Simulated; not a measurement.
# SbRh2, PBE with spin-orbit coupling: a self-consistent calculation at fixed positions

Program: an electronic-structure code (development build), plane waves with its own PAW datasets. The cell is a known structure type with other elements put in, then strained and with its atoms displaced. It was generated, and needn't be a real material.

## Input

Lengths are in Å, energies in eV and positions fractional. Keys for the starting density, mixing and convergence are left out.

```yaml
crystal:
  lattice:
    - [-0.003491, 2.972351, 2.989099]
    - [2.962888, -0.007675, 2.993284]
    - [2.956794, 2.970442, -0.001582]
  atoms:
    - { symbol: Sb, position: [0.960899, 0.074115, 0.991341] }
    - { symbol: Rh, position: [0.248366, 0.251649, 0.238848], spin: 1, spin_axis: [0.70548, 0.70873, -0.00038] }
    - { symbol: Rh, position: [0.748541, 0.747139, 0.764422], spin: 1, spin_axis: [0.70548, 0.70873, -0.00038] }
kpoints:
  mp_grid: { grid: [5, 5, 5], shift: [0.0, 0.5, 0.5] }
magnetization:
  noncollinear: true
  spin_orbit: true
scf:
  occupations: { method: methfessel_paxton, width: 0.0404 }
hamiltonian:
  pseudopotentials: { kind: paw_fr }
  xc: pbe
basis:
  ecutwfc: 420
```

## Result

- Free energy: -19296.4492 eV per cell, -6432.1497 eV per atom (its zero depends on the PAW datasets)
- Energy extrapolated to zero smearing: -19296.4492 eV per cell
- Valence electrons: 49
- k-points at the start of the run: 125
- Spin: spinor wavefunctions, with every site's spin moment under 0.01 μB

Electrons near each atom are the smooth valence density's integral over a sphere (radii in Å: Sb 1.40, Rh 1.40). The spheres may overlap, only waves up to 11 Å⁻¹ are summed, and the values aren't ionic charges.

| Atom | Electrons |
|---|---|
| Sb 1 | 13.73 |
| Rh 2 | 16.46 |
| Rh 3 | 16.48 |

Long-wave Fourier components of the smooth valence density, as its integral over the cell times exp(-iG·r), in electrons:

| h k l | d, Å | Re | Im |
|---|---|---|---|
| 0 1 0 | 3.443 | 8.39 | -4.39 |
| 1 0 0 | 3.437 | 9.50 | 2.38 |
| 0 0 1 | 3.434 | 11.7 | 0.51 |
| 1 1 1 | 3.432 | 8.04 | -1.62 |
| 1 1 0 | 2.992 | -12.8 | -2.26 |
| 1 0 1 | 2.975 | -12.8 | 2.66 |
| 0 1 1 | 2.962 | -13.1 | -3.44 |
| 0 1 -1 | 2.112 | 19.9 | -2.89 |
| 2 1 1 | 2.108 | 20.6 | 0.69 |
| 1 2 1 | 2.106 | 19.4 | -3.55 |
| 1 0 -1 | 2.104 | 20.5 | 1.47 |
| 1 -1 0 | 2.102 | 19.1 | 4.13 |
| 1 1 2 | 2.096 | 20.3 | -0.79 |
| 1 2 0 | 1.804 | 4.22 | -3.22 |

This state isn't known to be the ground state.
